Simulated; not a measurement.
# ZnLu, a composed functional: a self-consistent calculation at fixed positions

Program: an electronic-structure code (development build), plane waves with its own PAW datasets. The cell is a known structure type with other elements put in, then strained and with its atoms displaced. It was generated, and needn't be a real material.

## Input

Lengths are in Å, energies in eV and positions fractional. Keys for the starting density, mixing and convergence are left out.

```yaml
crystal:
  lattice:
    - [3.344662, 0.037161, -0.000449]
    - [0.037161, 3.360941, 0.01665]
    - [-0.000449, 0.01665, 3.333648]
  atoms:
    - { symbol: Zn, position: [0.006834, 0.984106, 0.996066] }
    - { symbol: Lu, position: [0.502543, 0.523, 0.469813] }
kpoints:
  mp_grid: { grid: [4, 4, 4], shift: [0, 0, 0] }
magnetization:
  spin_polarized: false
scf:
  occupations: { method: fermi_dirac }
hamiltonian:
  pseudopotentials: { kind: paw }
  xc: { preset: r2scan0, exx: 0.313 }
basis:
  ecutwfc: 500
```

## Result

The hybrid ran on the mesh above. Its free energy and density were then corrected to a 5×5×5 mesh, by adding the change that an r2SCAN run showed between the two meshes.

- Free energy: -18062.1316 eV per cell, -9031.0658 eV per atom (its zero depends on the PAW datasets)
- Valence electrons: 37
- k-points at the start of the run: 36
- Spin: not polarised

Electrons near each atom are the smooth valence density's integral over a sphere (radii in Å: Zn 1.40, Lu 1.40). The spheres may overlap, only waves up to 11 Å⁻¹ are summed, and the values aren't ionic charges.

| Atom | Electrons |
|---|---|
| Zn 1 | 11.53 |
| Lu 2 | 22.94 |

Long-wave Fourier components of the smooth valence density, as its integral over the cell times exp(-iG·r), in electrons:

| h k l | d, Å | Re | Im |
|---|---|---|---|
| 0 1 0 | 3.360 | -9.05 | 3.55 |
| 1 0 0 | 3.344 | -9.20 | -0.10 |
| 0 0 1 | 3.333 | -8.85 | -3.22 |
| 1 1 0 | 2.397 | 21.9 | -1.93 |
| 0 1 1 | 2.378 | 21.9 | 1.57 |
| 1 0 -1 | 2.361 | 21.5 | -3.47 |
| 1 0 1 | 2.360 | 21.6 | 2.38 |
| 0 1 -1 | 2.355 | 21.0 | -4.21 |
| 1 -1 0 | 2.344 | 21.5 | 0.82 |
| 1 1 1 | 1.952 | -6.18 | 0.14 |
| 1 1 -1 | 1.940 | -5.37 | 4.42 |
| 1 -1 -1 | 1.924 | -6.11 | -0.28 |
| 1 -1 1 | 1.911 | -5.43 | -4.50 |
| 0 2 0 | 1.680 | 15.2 | -1.81 |

This state isn't known to be the ground state.
